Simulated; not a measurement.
# YbAg2B2, PBE: a self-consistent calculation at fixed positions

Program: an electronic-structure code (development build), plane waves with its own PAW datasets. The cell is a known structure type with other elements put in, then strained and with its atoms displaced. It was generated, and needn't be a real material.

## Input

Lengths are in Å, energies in eV and positions fractional. Keys for the starting density, mixing and convergence are left out.

```yaml
crystal:
  lattice:
    - [0.038113, 3.806159, 0.044927]
    - [3.844827, 0.038113, -0.016742]
    - [1.963489, 1.863047, -4.89652]
  atoms:
    - { symbol: Yb, position: [0.943477, 0.967314, 0.012773] }
    - { symbol: Ag, position: [0.825505, 0.332039, 0.474181] }
    - { symbol: Ag, position: [0.218178, 0.739706, 0.498342] }
    - { symbol: B, position: [0.336581, 0.357902, 0.242286] }
    - { symbol: B, position: [0.604841, 0.619742, 0.752834] }
kpoints:
  mp_grid: { grid: [5, 5, 4], shift: [0.5, 0.5, 0.5] }
magnetization:
  spin_polarized: false
scf:
  occupations: { method: fermi_dirac }
  lower_state_search: "off"
hamiltonian:
  pseudopotentials: { kind: paw }
  xc: pbe
basis:
  ecutwfc: 420
```

## Result

- Free energy: -29283.9079 eV per cell, -5856.7816 eV per atom (its zero depends on the PAW datasets)
- Energy extrapolated to zero smearing: -29283.8286 eV per cell
- Valence electrons: 68
- k-points at the start of the run: 50
- Spin: not polarised

Electrons near each atom are the smooth valence density's integral over a sphere (radii in Å: Yb 1.40, Ag 1.40, B 1.15). The spheres may overlap, only waves up to 11 Å⁻¹ are summed, and the values aren't ionic charges.

| Atom | Electrons |
|---|---|
| Yb 1 | 22.07 |
| Ag 2 | 18.85 |
| Ag 3 | 18.71 |
| B 4 | 2.82 |
| B 5 | 2.59 |

Long-wave Fourier components of the smooth valence density, as its integral over the cell times exp(-iG·r), in electrons:

| h k l | d, Å | Re | Im |
|---|---|---|---|
| 0 0 1 | 4.909 | -11.5 | -4.41 |
| 0 1 1 | 3.591 | 21.2 | 1.20 |
| 1 0 0 | 3.577 | 23.9 | 4.57 |
| 0 1 0 | 3.568 | 7.43 | 5.34 |
| 1 0 1 | 3.519 | 7.44 | 4.73 |
| 1 1 1 | 2.732 | -3.26 | 13.2 |
| 1 -1 0 | 2.677 | -5.65 | 0.50 |
| 1 0 -1 | 2.511 | 6.06 | 8.35 |
| 0 1 2 | 2.503 | 12.7 | 0.95 |
| 0 1 -1 | 2.481 | 22.4 | 1.78 |
| 0 0 2 | 2.455 | 32.9 | 1.26 |
| 1 0 2 | 2.452 | 19.0 | 3.15 |
| 1 1 0 | 2.398 | 27.3 | 1.48 |
| 1 1 2 | 2.376 | 30.9 | 2.02 |

This state isn't known to be the ground state.
